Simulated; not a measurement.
# NpPd3, a composed functional: a self-consistent calculation at fixed positions

Program: an electronic-structure code (development build), plane waves with its own PAW datasets. The cell matches entry 1522579 of the Crystallography Open Database, at 1.026 times its volume per atom.

## Input

Lengths are in Å, energies in eV and positions fractional. Keys for the starting density, mixing and convergence are left out.

```yaml
crystal:
  lattice:
    - [4.130042, 0.0, 0.0]
    - [0.0, 4.130042, 0.0]
    - [0.0, 0.0, 4.130042]
  atoms:
    - { symbol: Np, position: [0.0, 0.0, 0.0], spin: 3.0 }
    - { symbol: Pd, position: [0.0, 0.5, 0.5], spin: 1.0 }
    - { symbol: Pd, position: [0.5, 0.0, 0.5], spin: 1.0 }
    - { symbol: Pd, position: [0.5, 0.5, 0.0], spin: 1.0 }
kpoints:
  mp_grid: { grid: [3, 3, 3], shift: [0, 0, 0] }
magnetization:
  spin_polarized: true
scf:
  occupations: { method: fermi_dirac }
hamiltonian:
  pseudopotentials: { kind: paw }
  xc: { exchange: pbe, correlation: pbe, exx: { coeff: 0.2 } }
basis:
  ecutwfc: 420
```

## Result

The hybrid ran on the mesh above. Its free energy and density were then corrected to a 4×4×4 mesh, by adding the change that a PBE run showed between the two meshes.

- Free energy: -35486.7066 eV per cell, -8871.6767 eV per atom (its zero depends on the PAW datasets)
- Valence electrons: 69
- Spin: collinear
- Total spin moment of the cell: about 3.6 μB

Electrons near each atom are the smooth valence density's integral over a sphere (radii in Å: Np 1.40, Pd 1.40). The spheres may overlap, only waves up to 11 Å⁻¹ are summed, and the values aren't ionic charges. The spin moments are the program's own, from other spheres that don't overlap.

| Atom | Electrons | Spin moment, μB |
|---|---|---|
| Np 1 | 12.17 | 3.54 |
| Pd 2 | 17.42 | -0.02 |
| Pd 3 | 17.41 | -0.03 |
| Pd 4 | 17.41 | -0.03 |

Long-wave Fourier components of the smooth valence density, as the integral over the cell of the density times exp(-iG·r), in electrons:

| h k l | d, Å | Re | Im |
|---|---|---|---|
| 0 0 1 | 4.130 | -4.91 | 0.00 |
| 0 1 0 | 4.130 | -4.91 | 0.00 |
| 1 0 0 | 4.130 | -4.90 | 0.00 |
| 0 1 1 | 2.920 | -5.12 | 0.00 |
| 0 1 -1 | 2.920 | -5.12 | 0.00 |
| 1 0 1 | 2.920 | -5.11 | 0.00 |
| 1 0 -1 | 2.920 | -5.11 | 0.00 |
| 1 1 0 | 2.920 | -5.11 | 0.00 |
| 1 -1 0 | 2.920 | -5.11 | 0.00 |
| 1 1 1 | 2.385 | 32.5 | 0.00 |
| 1 1 -1 | 2.385 | 32.5 | 0.00 |
| 1 -1 1 | 2.385 | 32.5 | 0.00 |
| 1 -1 -1 | 2.385 | 32.5 | 0.00 |
| 0 0 2 | 2.065 | 26.5 | 0.00 |

This state isn't known to be the ground state. The atoms' spin moments are those before the correction to the finer mesh. An open f shell has many self-consistent states, and a run often ends in a higher one.
